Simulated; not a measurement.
# BaGaHSn, a composed functional: a self-consistent calculation at fixed positions

Program: an electronic-structure code (development build), plane waves with its own PAW datasets. The cell matches entry 4124016 of the Crystallography Open Database, at 0.990 times its volume per atom.

## Input

Lengths are in Å, energies in eV and positions fractional. Keys for the starting density, mixing and convergence are left out.

```yaml
crystal:
  lattice:
    - [4.544404, 0.0, 0.0]
    - [-2.272202, 3.93557, 0.0]
    - [0.0, 0.0, 5.281038]
  atoms:
    - { symbol: Ba, position: [0.0, 0.0, 0.0] }
    - { symbol: Ga, position: [0.6667, 0.3333, 0.5509] }
    - { symbol: H, position: [0.6667, 0.3333, 0.8737] }
    - { symbol: Sn, position: [0.3333, 0.6667, 0.4424] }
kpoints:
  mp_grid: { grid: [5, 5, 4], shift: [0.0, 0.0, 0.5] }
magnetization:
  spin_polarized: false
scf:
  occupations: { method: fermi_dirac, width: 0.0535 }
  lower_state_search: "off"
hamiltonian:
  pseudopotentials: { kind: paw }
  xc: { exchange: r2scan, correlation: pbesol }
basis:
  ecutwfc: 500
```

## Result

- Free energy: -15836.5141 eV per cell, -3959.1285 eV per atom (its zero depends on the PAW datasets)
- Energy extrapolated to zero smearing: -15836.5141 eV per cell
- Valence electrons: 38
- k-points at the start of the run: 30
- Spin: not polarised

Electrons near each atom are the smooth valence density's integral over a sphere (radii in Å: Ba 1.40, Ga 1.40, H 0.66, Sn 1.40). The spheres may overlap, only waves up to 11 Å⁻¹ are summed, and the values aren't ionic charges.

| Atom | Electrons |
|---|---|
| Ba 1 | 7.34 |
| Ga 2 | 12.10 |
| H 3 | 0.69 |
| Sn 4 | 12.40 |

Long-wave Fourier components of the smooth valence density, as its integral over the cell times exp(-iG·r), in electrons:

| h k l | d, Å | Re | Im |
|---|---|---|---|
| 0 0 1 | 5.281 | -14.2 | 0.11 |
| 0 1 0 | 3.936 | -5.60 | -0.95 |
| 1 0 0 | 3.936 | -5.60 | 0.95 |
| 1 -1 0 | 3.936 | -5.61 | -0.95 |
| 0 1 1 | 3.156 | 17.5 | 0.11 |
| 0 1 -1 | 3.156 | 6.18 | 0.51 |
| 1 0 1 | 3.156 | 6.18 | -0.51 |
| 1 0 -1 | 3.156 | 17.5 | -0.11 |
| 1 -1 1 | 3.156 | 17.6 | 0.11 |
| 1 -1 -1 | 3.156 | 6.19 | 0.51 |
| 0 0 2 | 2.640 | 14.7 | 0.38 |
| 1 1 0 | 2.272 | 15.9 | 0.00 |
| 1 -2 0 | 2.272 | 15.9 | 0.00 |
| 2 -1 0 | 2.272 | 15.9 | 0.00 |

This state isn't known to be the ground state.
